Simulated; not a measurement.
# Li4Ge2Zr, a composed functional: a self-consistent calculation at fixed positions

Program: an electronic-structure code (development build), plane waves with its own PAW datasets. The cell is strained, with displaced atoms. It was generated, and needn't be a real material.

## Input

Lengths are in Å, energies in eV and positions fractional. Keys for the starting density, mixing and convergence are left out.

```yaml
crystal:
  lattice:
    - [4.660645, 0.04953, -0.05402]
    - [-2.287428, 3.996656, -0.047035]
    - [-2.385371, 1.20595, 6.100968]
  atoms:
    - { symbol: Li, position: [0.803241, 0.215262, 0.363197] }
    - { symbol: Li, position: [0.218438, 0.784744, 0.661223] }
    - { symbol: Li, position: [0.951078, 0.06869, 0.791357] }
    - { symbol: Li, position: [0.083252, 0.939164, 0.229684] }
    - { symbol: Ge, position: [0.640449, 0.393318, 0.89389] }
    - { symbol: Ge, position: [0.378225, 0.658455, 0.082492] }
    - { symbol: Zr, position: [0.510458, 0.482943, 0.509488] }
kpoints:
  mp_grid: { grid: [5, 5, 3], shift: [0.5, 0.5, 0.5] }
magnetization:
  spin_polarized: false
scf:
  occupations: { method: fermi_dirac, width: 0.0327 }
  lower_state_search: "off"
hamiltonian:
  pseudopotentials: { kind: paw }
  xc: { exchange: slater, correlation: lyp }
basis:
  ecutwfc: 420
```

## Result

- Free energy: -13187.0606 eV per cell, -1883.8658 eV per atom (its zero depends on the PAW datasets)
- Energy extrapolated to zero smearing: -13187.0511 eV per cell
- Valence electrons: 52
- k-points at the start of the run: 38
- Spin: not polarised

Electrons near each atom are the smooth valence density's integral over a sphere (radii in Å: Li 1.40, Ge 1.40, Zr 1.40). The spheres may overlap, only waves up to 11 Å⁻¹ are summed, and the values aren't ionic charges.

| Atom | Electrons |
|---|---|
| Li 1 | 2.86 |
| Li 2 | 2.97 |
| Li 3 | 2.81 |
| Li 4 | 2.74 |
| Ge 5 | 13.04 |
| Ge 6 | 12.87 |
| Zr 7 | 10.23 |

Long-wave Fourier components of the smooth valence density, as its integral over the cell times exp(-iG·r), in electrons:

| h k l | d, Å | Re | Im |
|---|---|---|---|
| 0 0 1 | 6.094 | 8.80 | 2.34 |
| 0 1 0 | 3.955 | -17.5 | 1.51 |
| 1 0 0 | 3.939 | -17.7 | 0.88 |
| 1 -1 -1 | 3.904 | -17.2 | 0.38 |
| 1 0 -1 | 3.769 | 2.53 | 0.27 |
| 1 -1 0 | 3.659 | 4.41 | -1.41 |
| 0 1 1 | 3.631 | 2.59 | 0.67 |
| 0 1 -1 | 3.074 | -11.0 | 5.64 |
| 0 0 2 | 3.047 | 8.36 | 1.00 |
| 1 -1 -2 | 3.010 | -11.4 | 0.69 |
| 1 0 1 | 2.983 | -11.6 | -1.22 |
| 1 0 -2 | 2.772 | 2.86 | -1.72 |
| 1 -1 1 | 2.696 | 4.71 | 2.60 |
| 0 1 2 | 2.657 | 3.29 | -0.08 |

This state isn't known to be the ground state.
